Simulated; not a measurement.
# HRhRb2Ce6, PBE +U: a self-consistent calculation at fixed positions

Program: an electronic-structure code (development build), plane waves with its own PAW datasets. The cell is a known structure type with other elements put in, at an estimated volume. It was generated, and needn't be a real material.

## Input

Lengths are in Å, energies in eV and positions fractional. Keys for the starting density, mixing and convergence are left out.

```yaml
crystal:
  lattice:
    - [0.0, 4.9017591, 4.9017591]
    - [4.9017591, 0.0, 4.9017591]
    - [4.9017591, 4.9017591, 0.0]
  atoms:
    - { symbol: H, position: [0.5, 0.5, 0.5] }
    - { symbol: Rh, position: [0.0, 0.0, 0.0] }
    - { symbol: Rb, position: [0.25, 0.25, 0.25] }
    - { symbol: Rb, position: [0.75, 0.75, 0.75] }
    - { symbol: Ce, position: [0.766, 0.234, 0.234] }
    - { symbol: Ce, position: [0.234, 0.766, 0.234] }
    - { symbol: Ce, position: [0.234, 0.766, 0.766] }
    - { symbol: Ce, position: [0.766, 0.234, 0.766] }
    - { symbol: Ce, position: [0.234, 0.234, 0.766] }
    - { symbol: Ce, position: [0.766, 0.766, 0.234] }
kpoints:
  mp_grid: { grid: [3, 3, 3], shift: [0.0, 0.0, 0.0] }
magnetization:
  spin_polarized: true
scf:
  occupations: { method: fermi_dirac }
hamiltonian:
  pseudopotentials: { kind: paw }
  xc: pbe
  hubbard:
    projectors: atomic
    sites:
      - { species: Ce, l: f, u: 6.73, j: 0.53 }
      - { species: Rh, l: d, u: 3.62, j: 0.5 }
basis:
  ecutwfc: 420
```

## Result

- Free energy: -52383.4269 eV per cell, -5238.3427 eV per atom (its zero depends on the PAW datasets)
- Energy extrapolated to zero smearing: -52383.2303 eV per cell
- Valence electrons: 108
- k-points at the start of the run: 4
- Spin: collinear
- Total spin moment of the cell: about 8.2 μB

Electrons near each atom are the smooth valence density's integral over a sphere (radii in Å: H 0.66, Rh 1.40, Rb 1.40, Ce 1.40). The spheres may overlap, only waves up to 11 Å⁻¹ are summed, and the values aren't ionic charges. The spin moments are the program's own, from other spheres that don't overlap.

| Atom | Electrons | Spin moment, μB |
|---|---|---|
| H 1 | 0.63 | 0.01 |
| Rh 2 | 18.52 | 0.03 |
| Rb 3 | 7.66 | 0.06 |
| Rb 4 | 7.66 | 0.06 |
| Ce 5 | 9.85 | 0.97 |
| Ce 6 | 9.85 | 0.97 |
| Ce 7 | 9.85 | 0.97 |
| Ce 8 | 9.85 | 0.97 |
| Ce 9 | 9.85 | 0.97 |
| Ce 10 | 9.85 | 0.97 |

Long-wave Fourier components of the smooth valence density, as its integral over the cell times exp(-iG·r), in electrons:

| h k l | d, Å | Re | Im |
|---|---|---|---|
| 0 0 1 | 5.660 | 19.4 | 0.00 |
| 0 1 0 | 5.660 | 19.4 | 0.00 |
| 1 0 0 | 5.660 | 19.4 | 0.00 |
| 1 1 1 | 5.660 | 19.4 | 0.00 |
| 0 1 1 | 4.902 | 18.9 | 0.00 |
| 1 0 1 | 4.902 | 18.9 | 0.00 |
| 1 1 0 | 4.902 | 18.9 | 0.00 |
| 0 1 -1 | 3.466 | 11.5 | 0.00 |
| 1 0 -1 | 3.466 | 11.5 | 0.00 |
| 1 1 2 | 3.466 | 11.5 | 0.00 |
| 1 2 1 | 3.466 | 11.5 | 0.00 |
| 1 -1 0 | 3.466 | 11.5 | 0.00 |
| 2 1 1 | 3.466 | 11.5 | 0.00 |
| 0 1 2 | 2.956 | 9.04 | 0.00 |

This state isn't known to be the ground state. An open f shell has many self-consistent states, and a run often ends in a higher one.
